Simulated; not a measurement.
# Nd4Ni8, PBE: a self-consistent calculation at fixed positions

Program: an electronic-structure code (development build), plane waves with its own PAW datasets. The cell is strained, with displaced atoms. It was generated, and needn't be a real material.

## Input

Lengths are in Å, energies in eV and positions fractional. Keys for the starting density, mixing and convergence are left out.

```yaml
crystal:
  lattice:
    - [-3.685106, 0.140974, 3.710163]
    - [3.7699, 0.140282, 3.794957]
    - [-0.000691, 7.369634, 0.281256]
  atoms:
    - { symbol: Nd, position: [0.972497, 0.008994, 0.004671] }
    - { symbol: Nd, position: [0.481215, 0.495275, 0.506774] }
    - { symbol: Nd, position: [0.999141, 0.51522, 0.256865] }
    - { symbol: Nd, position: [0.497703, 0.002853, 0.728651] }
    - { symbol: Ni, position: [0.993203, 0.220301, 0.616356] }
    - { symbol: Ni, position: [0.492305, 0.738063, 0.117675] }
    - { symbol: Ni, position: [0.242893, 0.507773, 0.876891] }
    - { symbol: Ni, position: [0.713189, 0.014271, 0.381172] }
    - { symbol: Ni, position: [0.236773, 0.014925, 0.355683] }
    - { symbol: Ni, position: [0.75913, 0.479329, 0.851203] }
    - { symbol: Ni, position: [0.963985, 0.749085, 0.651819] }
    - { symbol: Ni, position: [0.482992, 0.234543, 0.127675] }
kpoints:
  mp_grid: { grid: [4, 4, 3], shift: [0.5, 0.0, 0.5] }
magnetization:
  spin_polarized: false
scf:
  occupations: { method: fermi_dirac }
  lower_state_search: "off"
hamiltonian:
  pseudopotentials: { kind: paw }
  xc: pbe
basis:
  ecutwfc: 420
```

## Result

- Free energy: -76039.4342 eV per cell, -6336.6195 eV per atom (its zero depends on the PAW datasets)
- Energy extrapolated to zero smearing: -76038.3185 eV per cell
- Valence electrons: 200
- k-points at the start of the run: 24
- Spin: not polarised

Electrons near each atom are the smooth valence density's integral over a sphere (radii in Å: Nd 1.40, Ni 1.38). The spheres may overlap, only waves up to 11 Å⁻¹ are summed, and the values aren't ionic charges.

| Atom | Electrons |
|---|---|
| Nd 1 | 11.67 |
| Nd 2 | 11.71 |
| Nd 3 | 11.67 |
| Nd 4 | 11.73 |
| Ni 5 | 17.62 |
| Ni 6 | 17.49 |
| Ni 7 | 17.54 |
| Ni 8 | 17.61 |
| Ni 9 | 17.63 |
| Ni 10 | 17.66 |
| Ni 11 | 17.65 |
| Ni 12 | 17.60 |

Long-wave Fourier components of the smooth valence density, as the integral over the cell of the density times exp(-iG·r), in electrons:

| h k l | d, Å | Re | Im |
|---|---|---|---|
| 0 0 1 | 7.354 | -0.94 | 2.25 |
| 0 1 0 | 5.343 | 3.37 | -4.12 |
| 1 0 0 | 5.223 | -1.15 | 1.93 |
| 0 1 1 | 4.436 | -28.5 | -22.5 |
| 1 0 1 | 4.371 | -28.8 | 22.8 |
| 0 1 -1 | 4.218 | -22.3 | 30.8 |
| 1 0 -1 | 4.154 | -12.4 | -32.8 |
| 1 1 0 | 3.744 | -2.45 | 2.70 |
| 1 -1 0 | 3.727 | -0.49 | 1.33 |
| 0 0 2 | 3.677 | -8.60 | -2.81 |
| 1 1 1 | 3.443 | 1.31 | 4.41 |
| 1 -1 1 | 3.326 | -2.31 | 1.51 |
| 1 -1 -1 | 3.322 | -2.88 | -1.87 |
| 1 1 -1 | 3.239 | 3.43 | -1.37 |

This state isn't known to be the ground state. Spin polarisation was switched off, and a magnetic state may lie much lower.
